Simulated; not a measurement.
# P8Si4Mg4, a composed functional: a self-consistent calculation at fixed positions

Program: an electronic-structure code (development build), plane waves with its own PAW datasets. The cell is a slab in vacuum. It was generated, and needn't be a real material.

## Input

Lengths are in Å, energies in eV and positions fractional. Keys for the starting density, mixing and convergence are left out.

```yaml
crystal:
  lattice:
    - [6.507144, 0.0, 0.0]
    - [0.007022, 8.322388, 0.0]
    - [0.0, 0.0, 21.00128362]
  atoms:
    - { symbol: P, position: [0.479928, 0.433407, 0.40618463] }
    - { symbol: P, position: [0.840176, 0.954378, 0.56578513] }
    - { symbol: P, position: [0.987981, 0.65896, 0.40806097] }
    - { symbol: P, position: [0.33883, 0.168732, 0.55627833] }
    - { symbol: P, position: [0.411668, 0.927714, 0.4061123] }
    - { symbol: P, position: [0.793269, 0.402795, 0.55169257] }
    - { symbol: P, position: [0.924054, 0.199253, 0.40473717] }
    - { symbol: P, position: [0.280954, 0.70141, 0.53730388] }
    - { symbol: Si, position: [0.269332, 0.67631, 0.4427133] }
    - { symbol: Si, position: [0.675222, 0.18244, 0.59104043] }
    - { symbol: Si, position: [0.771287, 0.433945, 0.44183256] }
    - { symbol: Si, position: [0.163964, 0.938861, 0.58294025] }
    - { symbol: Mg, position: [0.782766, 0.936399, 0.43290611] }
    - { symbol: Mg, position: [0.179111, 0.442029, 0.58588879] }
    - { symbol: Mg, position: [0.234387, 0.190507, 0.44010259] }
    - { symbol: Mg, position: [0.73138, 0.712349, 0.59526284] }
kpoints:
  mp_grid: { grid: [3, 2, 1], shift: [0.5, 0.0, 0.0] }
magnetization:
  spin_polarized: false
scf:
  occupations: { method: gaussian, width: 0.0183 }
  lower_state_search: "off"
hamiltonian:
  pseudopotentials: { kind: paw }
  xc: { exchange: { pbe: 0.2, rpbe: 0.8 }, correlation: pbe }
efield:
  axis: 3
  dipole_correction: true
  amplitude: -0.239
basis:
  ecutwfc: 420
```

## Result

- Free energy: -16319.9122 eV per cell, -1019.9945 eV per atom (its zero depends on the PAW datasets)
- Energy extrapolated to zero smearing: -16319.9107 eV per cell
- Valence electrons: 96
- k-points at the start of the run: 4
- Spin: not polarised

Electrons near each atom are the smooth valence density's integral over a sphere (radii in Å: P 1.39, Si 1.40, Mg 1.40). The spheres may overlap, only waves up to 11 Å⁻¹ are summed, and the values aren't ionic charges.

| Atom | Electrons |
|---|---|
| P 1 | 4.57 |
| P 2 | 4.84 |
| P 3 | 4.69 |
| P 4 | 4.60 |
| P 5 | 4.31 |
| P 6 | 4.67 |
| P 7 | 4.57 |
| P 8 | 4.82 |
| Si 9 | 4.05 |
| Si 10 | 3.52 |
| Si 11 | 3.68 |
| Si 12 | 3.48 |
| Mg 13 | 8.97 |
| Mg 14 | 8.89 |
| Mg 15 | 9.27 |
| Mg 16 | 8.92 |

Long-wave Fourier components of the smooth valence density, as its integral over the cell times exp(-iG·r), in electrons:

| h k l | d, Å | Re | Im |
|---|---|---|---|
| 0 0 1 | 21.001 | -83.6 | -0.32 |
| 0 0 2 | 10.501 | 51.5 | 0.55 |
| 0 1 0 | 8.322 | 1.55 | -0.91 |
| 0 1 1 | 7.737 | -4.67 | -3.74 |
| 0 1 -1 | 7.737 | 1.38 | 6.04 |
| 0 0 3 | 7.000 | -12.4 | -0.85 |
| 0 1 2 | 6.522 | 7.01 | 7.17 |
| 0 1 -2 | 6.522 | -3.22 | -10.7 |
| 1 0 0 | 6.507 | 6.29 | 0.18 |
| 1 0 1 | 6.216 | -6.98 | 1.04 |
| 1 0 -1 | 6.216 | -4.10 | 0.04 |
| 1 0 2 | 5.531 | 5.56 | -3.08 |
| 1 0 -2 | 5.531 | 1.50 | -1.50 |
| 0 1 3 | 5.357 | -7.82 | -8.82 |

This state isn't known to be the ground state.
